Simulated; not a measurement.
# SiCaO4Li2, PBE: a self-consistent calculation at fixed positions

Program: an electronic-structure code (development build), plane waves with its own PAW datasets. The cell matches entry 1529968 of the Crystallography Open Database, at 0.971 times its volume per atom.

## Input

Lengths are in Å, energies in eV and positions fractional. Keys for the starting density, mixing and convergence are left out.

```yaml
crystal:
  lattice:
    - [-2.499249, 2.499249, 3.211834]
    - [2.499249, -2.499249, 3.211834]
    - [2.499249, 2.499249, -3.211834]
  atoms:
    - { symbol: Si, position: [0.0, 0.0, 0.0] }
    - { symbol: Ca, position: [0.5, 0.5, 0.0] }
    - { symbol: O, position: [0.331, 0.331, 0.378] }
    - { symbol: O, position: [0.669, 0.047, 0.0] }
    - { symbol: O, position: [0.953, 0.953, 0.622] }
    - { symbol: O, position: [0.047, 0.669, 0.0] }
    - { symbol: Li, position: [0.75, 0.25, 0.5] }
    - { symbol: Li, position: [0.25, 0.75, 0.5] }
kpoints:
  mp_grid: { grid: [5, 5, 5], shift: [0.5, 0.5, 0.5] }
magnetization:
  spin_polarized: false
scf:
  occupations: { method: fermi_dirac }
  lower_state_search: "off"
hamiltonian:
  pseudopotentials: { kind: paw }
  xc: pbe
basis:
  ecutwfc: 420
```

## Result

- Free energy: -5143.2211 eV per cell, -642.9026 eV per atom (its zero depends on the PAW datasets)
- Energy extrapolated to zero smearing: -5143.2211 eV per cell
- Valence electrons: 44
- k-points at the start of the run: 18
- Spin: not polarised

Electrons near each atom are the smooth valence density's integral over a sphere (radii in Å: Si 1.40, Ca 1.40, O 0.95, Li 1.40). The spheres may overlap, only waves up to 11 Å⁻¹ are summed, and the values aren't ionic charges.

| Atom | Electrons |
|---|---|
| Si 1 | 7.58 |
| Ca 2 | 8.55 |
| O 3 | 5.87 |
| O 4 | 5.87 |
| O 5 | 5.87 |
| O 6 | 5.87 |
| Li 7 | 3.86 |
| Li 8 | 3.86 |

Long-wave Fourier components of the smooth valence density, as its integral over the cell times exp(-iG·r), in electrons:

| h k l | d, Å | Re | Im |
|---|---|---|---|
| 1 0 0 | 3.945 | -0.23 | 0.00 |
| 0 1 0 | 3.945 | -0.23 | 0.00 |
| 0 1 -1 | 3.945 | -0.23 | 0.00 |
| 1 0 -1 | 3.945 | -0.23 | 0.00 |
| 0 0 1 | 3.534 | 6.49 | 0.00 |
| 1 -1 0 | 3.534 | 6.49 | 0.00 |
| 1 1 -1 | 3.212 | -0.94 | 0.00 |
| 1 -1 1 | 2.499 | -2.79 | 0.00 |
| 1 -1 -1 | 2.499 | -2.79 | 0.00 |
| 1 1 0 | 2.377 | 7.83 | 12.8 |
| 0 2 -1 | 2.377 | 7.83 | -12.8 |
| 1 1 -2 | 2.377 | 7.83 | 12.8 |
| 2 0 -1 | 2.377 | 7.83 | -12.8 |
| 1 0 1 | 2.111 | -5.98 | 6.65 |

This state isn't known to be the ground state.
